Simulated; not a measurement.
# Zn2V4O8As, PBE: a self-consistent calculation at fixed positions

Program: an electronic-structure code (development build), plane waves with its own PAW datasets. The cell is a crystal's, with a point defect. It was generated, and needn't be a real material.

## Input

Lengths are in Å, energies in eV and positions fractional. Keys for the starting density, mixing and convergence are left out.

```yaml
crystal:
  lattice:
    - [-0.213894, 4.459169, 4.479616]
    - [4.09172, -0.086869, 4.352591]
    - [4.036249, 4.276672, -0.031397]
  atoms:
    - { symbol: Zn, position: [0.987921, 0.99753, 0.993094] }
    - { symbol: Zn, position: [0.248519, 0.237543, 0.265978] }
    - { symbol: V, position: [0.625086, 0.626096, 0.614525] }
    - { symbol: V, position: [0.128335, 0.62523, 0.618186] }
    - { symbol: V, position: [0.633109, 0.632539, 0.104394] }
    - { symbol: V, position: [0.636649, 0.126135, 0.619555] }
    - { symbol: O, position: [0.377753, 0.401008, 0.377773] }
    - { symbol: O, position: [0.406786, 0.877788, 0.856909] }
    - { symbol: O, position: [0.40065, 0.382317, 0.829127] }
    - { symbol: O, position: [0.86924, 0.404341, 0.87493] }
    - { symbol: O, position: [0.851176, 0.388242, 0.37599] }
    - { symbol: O, position: [0.866466, 0.863298, 0.865521] }
    - { symbol: O, position: [0.412923, 0.817392, 0.385703] }
    - { symbol: O, position: [0.868714, 0.864128, 0.411021] }
    - { symbol: As, position: [0.004708, 0.124983, 0.633949] }
kpoints:
  mp_grid: { grid: [4, 4, 4], shift: [0.0, 0.5, 0.0] }
magnetization:
  spin_polarized: false
scf:
  occupations: { method: fermi_dirac }
  lower_state_search: "off"
hamiltonian:
  pseudopotentials: { kind: paw }
  xc: pbe
basis:
  ecutwfc: 420
```

## Result

- Free energy: -27678.3159 eV per cell, -1845.2211 eV per atom (its zero depends on the PAW datasets)
- Energy extrapolated to zero smearing: -27678.0630 eV per cell
- Valence electrons: 139
- k-points at the start of the run: 32
- Spin: not polarised

Electrons near each atom are the smooth valence density's integral over a sphere (radii in Å: Zn 1.40, V 1.40, O 0.95, As 1.40). The spheres may overlap, only waves up to 11 Å⁻¹ are summed, and the values aren't ionic charges.

| Atom | Electrons |
|---|---|
| Zn 1 | 12.61 |
| Zn 2 | 12.02 |
| V 3 | 12.73 |
| V 4 | 12.60 |
| V 5 | 12.73 |
| V 6 | 12.81 |
| O 7 | 5.69 |
| O 8 | 5.65 |
| O 9 | 5.68 |
| O 10 | 5.72 |
| O 11 | 5.80 |
| O 12 | 5.89 |
| O 13 | 5.74 |
| O 14 | 5.70 |
| As 15 | 16.03 |

Long-wave Fourier components of the smooth valence density, as its integral over the cell times exp(-iG·r), in electrons:

| h k l | d, Å | Re | Im |
|---|---|---|---|
| 1 0 0 | 5.207 | 5.35 | 9.69 |
| 0 1 0 | 5.010 | 1.48 | -0.02 |
| 0 0 1 | 4.921 | -17.6 | 17.7 |
| 1 1 1 | 4.867 | -7.77 | 5.82 |
| 1 1 0 | 4.429 | 8.23 | -8.96 |
| 1 0 1 | 4.404 | -7.68 | 11.3 |
| 0 1 1 | 4.163 | 1.74 | 13.0 |
| 2 1 1 | 3.154 | 18.6 | 8.54 |
| 1 -1 0 | 3.124 | 25.7 | 9.03 |
| 0 1 -1 | 3.092 | 7.37 | -0.94 |
| 1 0 -1 | 3.089 | 10.8 | -4.72 |
| 1 2 1 | 2.980 | 25.3 | 7.68 |
| 1 1 2 | 2.936 | 9.37 | -7.95 |
| 2 0 1 | 2.716 | 12.5 | 26.7 |

This state isn't known to be the ground state.
